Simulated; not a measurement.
# GeAg2S4Ba, a composed functional: a self-consistent calculation at fixed positions

Program: an electronic-structure code (development build), plane waves with its own PAW datasets. The cell is strained, with displaced atoms. It was generated, and needn't be a real material.

## Input

Lengths are in Å, energies in eV and positions fractional. Keys for the starting density, mixing and convergence are left out.

```yaml
crystal:
  lattice:
    - [-3.397498, 3.423777, 4.040623]
    - [3.309171, -3.386971, 3.934048]
    - [3.339328, 3.3288, -4.009276]
  atoms:
    - { symbol: Ge, position: [0.521368, 0.516965, 0.011447] }
    - { symbol: Ag, position: [0.720705, 0.196992, 0.43665] }
    - { symbol: Ag, position: [0.234878, 0.734571, 0.460529] }
    - { symbol: S, position: [0.556506, 0.563614, 0.400109] }
    - { symbol: S, position: [0.430329, 0.844167, 0.976825] }
    - { symbol: S, position: [0.15053, 0.189619, 0.6997] }
    - { symbol: S, position: [0.887989, 0.506191, 0.021577] }
    - { symbol: Ba, position: [0.9795, 0.024791, 0.983696] }
kpoints:
  mp_grid: { grid: [4, 4, 4], shift: [0.0, 0.0, 0.5] }
magnetization:
  spin_polarized: false
scf:
  occupations: { method: gaussian, width: 0.1804 }
  lower_state_search: "off"
hamiltonian:
  pseudopotentials: { kind: paw }
  xc:
    exchange: { pbe: { weight: 1.0, kappa: 0.913, mu: 0.134 } }
    correlation: pbesol
basis:
  ecutwfc: 420
```

## Result

- Free energy: -28752.8015 eV per cell, -3594.1002 eV per atom (its zero depends on the PAW datasets)
- Energy extrapolated to zero smearing: -28752.8015 eV per cell
- Valence electrons: 86
- k-points at the start of the run: 32
- Spin: not polarised

Electrons near each atom are the smooth valence density's integral over a sphere (radii in Å: Ge 1.40, Ag 1.40, S 1.32, Ba 1.40). The spheres may overlap, only waves up to 11 Å⁻¹ are summed, and the values aren't ionic charges.

| Atom | Electrons |
|---|---|
| Ge 1 | 13.41 |
| Ag 2 | 18.10 |
| Ag 3 | 18.19 |
| S 4 | 5.42 |
| S 5 | 5.46 |
| S 6 | 5.49 |
| S 7 | 5.48 |
| Ba 8 | 7.40 |

Long-wave Fourier components of the smooth valence density, as the integral over the cell of the density times exp(-iG·r), in electrons:

| h k l | d, Å | Re | Im |
|---|---|---|---|
| 1 0 0 | 5.175 | -8.96 | 1.14 |
| 1 0 -1 | 5.162 | -9.47 | -2.08 |
| 0 1 -1 | 5.130 | -10.6 | -2.41 |
| 0 1 0 | 5.050 | -6.16 | 2.58 |
| 1 -1 0 | 4.778 | -12.4 | 4.38 |
| 0 0 1 | 4.696 | -8.58 | -8.62 |
| 1 1 -1 | 3.986 | -20.5 | -3.07 |
| 1 -1 1 | 3.376 | 30.8 | 7.44 |
| 1 -1 -1 | 3.323 | 31.5 | -11.0 |
| 2 0 -1 | 3.095 | 38.1 | 6.58 |
| 1 1 -2 | 3.054 | 36.1 | -15.3 |
| 0 2 -1 | 3.028 | 38.1 | 7.82 |
| 1 1 0 | 3.025 | 34.2 | -2.02 |
| 2 -1 0 | 2.850 | -5.37 | -0.90 |

This state isn't known to be the ground state.
